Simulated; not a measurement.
# S4Cs2Pt3, r2SCAN: a self-consistent calculation at fixed positions

Program: an electronic-structure code (development build), plane waves with its own PAW datasets. The cell is a known structure type with other elements put in, at an estimated volume. It was generated, and needn't be a real material.

## Input

Lengths are in Å, energies in eV and positions fractional. Keys for the starting density, mixing and convergence are left out.

```yaml
crystal:
  lattice:
    - [3.180851, 0.0, 5.382816]
    - [3.182118, -7.109689, 0.0]
    - [3.183386, 0.0, -5.382816]
  atoms:
    - { symbol: S, position: [0.557, 0.214, 0.22] }
    - { symbol: S, position: [0.229, 0.214, 0.566] }
    - { symbol: S, position: [0.443, 0.786, 0.78] }
    - { symbol: S, position: [0.771, 0.786, 0.434] }
    - { symbol: Cs, position: [0.163, 0.674, 0.163] }
    - { symbol: Cs, position: [0.837, 0.326, 0.837] }
    - { symbol: Pt, position: [0.5, 0.0, 0.5] }
    - { symbol: Pt, position: [0.0, 0.0, 0.5] }
    - { symbol: Pt, position: [0.5, 0.0, 0.0] }
kpoints:
  mp_grid: { grid: [4, 3, 4], shift: [0.0, 0.5, 0.0] }
magnetization:
  spin_polarized: false
scf:
  occupations: { method: fermi_dirac }
  lower_state_search: "off"
hamiltonian:
  pseudopotentials: { kind: paw }
  xc: r2scan
basis:
  ecutwfc: 500
```

## Result

- Free energy: -52613.4248 eV per cell, -5845.9361 eV per atom (its zero depends on the PAW datasets)
- Energy extrapolated to zero smearing: -52613.4246 eV per cell
- Valence electrons: 96
- k-points at the start of the run: 26
- Spin: not polarised

Electrons near each atom are the smooth valence density's integral over a sphere (radii in Å: S 1.32, Cs 1.40, Pt 1.40). The spheres may overlap, only waves up to 11 Å⁻¹ are summed, and the values aren't ionic charges.

| Atom | Electrons |
|---|---|
| S 1 | 5.51 |
| S 2 | 5.51 |
| S 3 | 5.51 |
| S 4 | 5.51 |
| Cs 5 | 6.68 |
| Cs 6 | 6.68 |
| Pt 7 | 17.19 |
| Pt 8 | 17.13 |
| Pt 9 | 17.22 |

Long-wave Fourier components of the smooth valence density, as the integral over the cell of the density times exp(-iG·r), in electrons:

| h k l | d, Å | Re | Im |
|---|---|---|---|
| 0 1 0 | 7.110 | 47.2 | 0.00 |
| 1 0 -1 | 5.383 | -12.8 | 0.00 |
| 0 0 1 | 5.113 | -15.4 | 0.00 |
| 0 1 1 | 5.113 | -15.4 | 0.00 |
| 1 0 0 | 5.112 | -16.1 | 0.00 |
| 1 1 0 | 5.112 | -16.1 | 0.00 |
| 1 1 -1 | 4.292 | -20.2 | 0.00 |
| 1 -1 -1 | 4.292 | -20.2 | 0.00 |
| 0 1 -1 | 3.585 | -17.7 | 0.00 |
| 0 2 1 | 3.585 | -17.7 | 0.00 |
| 1 2 0 | 3.584 | -17.4 | 0.00 |
| 1 -1 0 | 3.584 | -17.4 | 0.00 |
| 0 2 0 | 3.555 | 20.8 | 0.00 |
| 1 1 1 | 3.182 | 6.50 | 0.00 |

This state isn't known to be the ground state.
